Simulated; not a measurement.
# H4CeSm, r2SCAN: a self-consistent calculation at fixed positions

Program: an electronic-structure code (development build), plane waves with its own PAW datasets. The cell is a crystal's, with a point defect. It was generated, and needn't be a real material.

## Input

Lengths are in Å, energies in eV and positions fractional. Keys for the starting density, mixing and convergence are left out.

```yaml
crystal:
  lattice:
    - [3.337728, -0.04305, 0.021987]
    - [-0.04305, 3.357896, 0.034164]
    - [0.044925, 0.069804, 7.098098]
  atoms:
    - { symbol: H, position: [0.979277, 0.015445, 0.997976] }
    - { symbol: H, position: [0.486853, 0.491175, 0.997686] }
    - { symbol: H, position: [0.51863, 0.023282, 0.629569] }
    - { symbol: H, position: [0.000641, 0.499816, 0.36985] }
    - { symbol: Ce, position: [0.487386, 0.99204, 0.273046] }
    - { symbol: Sm, position: [0.011901, 0.491537, 0.727379] }
kpoints:
  mp_grid: { grid: [5, 5, 3], shift: [0.0, 0.5, 0.0] }
magnetization:
  spin_polarized: false
scf:
  occupations: { method: gaussian, width: 0.0434 }
  lower_state_search: standard
hamiltonian:
  pseudopotentials: { kind: paw }
  xc: r2scan
total_charge: 1
basis:
  ecutwfc: 500
```

## Result

- Free energy: -14919.3063 eV per cell, -2486.5510 eV per atom (its zero depends on the PAW datasets)
- Energy extrapolated to zero smearing: -14919.3007 eV per cell
- Valence electrons: 31
- k-points at the start of the run: 38
- Spin: not polarised

Electrons near each atom are the smooth valence density's integral over a sphere (radii in Å: H 0.66, Ce 1.40, Sm 1.40). The spheres may overlap, only waves up to 11 Å⁻¹ are summed, and the values aren't ionic charges.

| Atom | Electrons |
|---|---|
| H 1 | 0.59 |
| H 2 | 0.59 |
| H 3 | 0.65 |
| H 4 | 0.66 |
| Ce 5 | 9.15 |
| Sm 6 | 13.54 |

Long-wave Fourier components of the smooth valence density, as its integral over the cell times exp(-iG·r), in electrons:

| h k l | d, Å | Re | Im |
|---|---|---|---|
| 0 0 1 | 7.096 | -2.71 | 4.11 |
| 0 0 2 | 3.548 | -13.4 | -1.11 |
| 0 1 0 | 3.357 | -4.20 | -0.49 |
| 1 0 0 | 3.337 | 4.21 | -1.00 |
| 0 1 1 | 3.058 | 1.35 | -12.2 |
| 1 0 1 | 3.035 | -0.37 | 12.2 |
| 0 1 -1 | 3.011 | -0.20 | 12.0 |
| 1 0 -1 | 3.004 | -0.79 | -11.8 |
| 0 1 2 | 2.463 | 3.56 | 1.78 |
| 1 0 2 | 2.447 | -3.79 | -0.86 |
| 1 0 -2 | 2.415 | -3.80 | 2.31 |
| 0 1 -2 | 2.414 | 4.02 | -1.47 |
| 1 -1 0 | 2.398 | -9.62 | 0.88 |
| 0 0 3 | 2.365 | 6.16 | -3.52 |

This state isn't known to be the ground state.
